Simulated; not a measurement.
# Ce2Al2F8, r2SCAN: a self-consistent calculation at fixed positions

Program: an electronic-structure code (development build), plane waves with its own PAW datasets. The cell is a known structure type with other elements put in, at an estimated volume. It was generated, and needn't be a real material.

## Input

Lengths are in Å, energies in eV and positions fractional. Keys for the starting density, mixing and convergence are left out.

```yaml
crystal:
  lattice:
    - [4.948865, 0.0, 0.0]
    - [0.0, 4.948865, 0.0]
    - [0.0, 0.0, 6.04894]
  atoms:
    - { symbol: Ce, position: [0.0, 0.5, 0.5] }
    - { symbol: Ce, position: [0.5, 0.0, 0.5] }
    - { symbol: Al, position: [0.0, 0.0, 0.0] }
    - { symbol: Al, position: [0.5, 0.5, 0.0] }
    - { symbol: F, position: [0.2989, 0.7989, 0.0] }
    - { symbol: F, position: [0.2011, 0.2989, 0.0] }
    - { symbol: F, position: [0.7011, 0.2011, 0.0] }
    - { symbol: F, position: [0.7989, 0.7011, 0.0] }
    - { symbol: F, position: [0.0, 0.0, 0.2842] }
    - { symbol: F, position: [0.5, 0.5, 0.7158] }
    - { symbol: F, position: [0.0, 0.0, 0.7158] }
    - { symbol: F, position: [0.5, 0.5, 0.2842] }
kpoints:
  mp_grid: { grid: [4, 4, 3], shift: [0.0, 0.0, 0.0] }
magnetization:
  spin_polarized: false
scf:
  occupations: { method: fermi_dirac }
  lower_state_search: standard
hamiltonian:
  pseudopotentials: { kind: paw }
  xc: r2scan
total_charge: -1
basis:
  ecutwfc: 500
```

## Result

- Free energy: -20738.5517 eV per cell, -1728.2126 eV per atom (its zero depends on the PAW datasets)
- Energy extrapolated to zero smearing: -20738.3054 eV per cell
- Valence electrons: 87
- k-points at the start of the run: 12
- Spin: not polarised

Electrons near each atom are the smooth valence density's integral over a sphere (radii in Å: Ce 1.40, Al 1.40, F 0.96). The spheres may overlap, only waves up to 11 Å⁻¹ are summed, and the values aren't ionic charges.

| Atom | Electrons |
|---|---|
| Ce 1 | 9.66 |
| Ce 2 | 9.66 |
| Al 3 | 5.60 |
| Al 4 | 5.60 |
| F 5 | 6.89 |
| F 6 | 6.89 |
| F 7 | 6.89 |
| F 8 | 6.89 |
| F 9 | 6.84 |
| F 10 | 6.84 |
| F 11 | 6.84 |
| F 12 | 6.84 |

Long-wave Fourier components of the smooth valence density, as its integral over the cell times exp(-iG·r), in electrons:

| h k l | d, Å | Re | Im |
|---|---|---|---|
| 0 0 1 | 6.049 | 5.63 | 0.00 |
| 1 1 0 | 3.499 | 10.8 | 0.00 |
| 1 -1 0 | 3.499 | 10.8 | 0.00 |
| 1 1 1 | 3.029 | 3.77 | 0.00 |
| 1 1 -1 | 3.029 | 3.77 | 0.00 |
| 1 -1 1 | 3.029 | 3.77 | 0.00 |
| 1 -1 -1 | 3.029 | 3.77 | 0.00 |
| 0 0 2 | 3.025 | 12.7 | 0.00 |
| 0 2 0 | 2.474 | 9.79 | 0.00 |
| 2 0 0 | 2.474 | 9.79 | 0.00 |
| 0 2 1 | 2.290 | -23.5 | 0.00 |
| 0 2 -1 | 2.290 | -23.5 | 0.00 |
| 2 0 1 | 2.290 | -23.5 | 0.00 |
| 2 0 -1 | 2.290 | -23.5 | 0.00 |

This state isn't known to be the ground state.
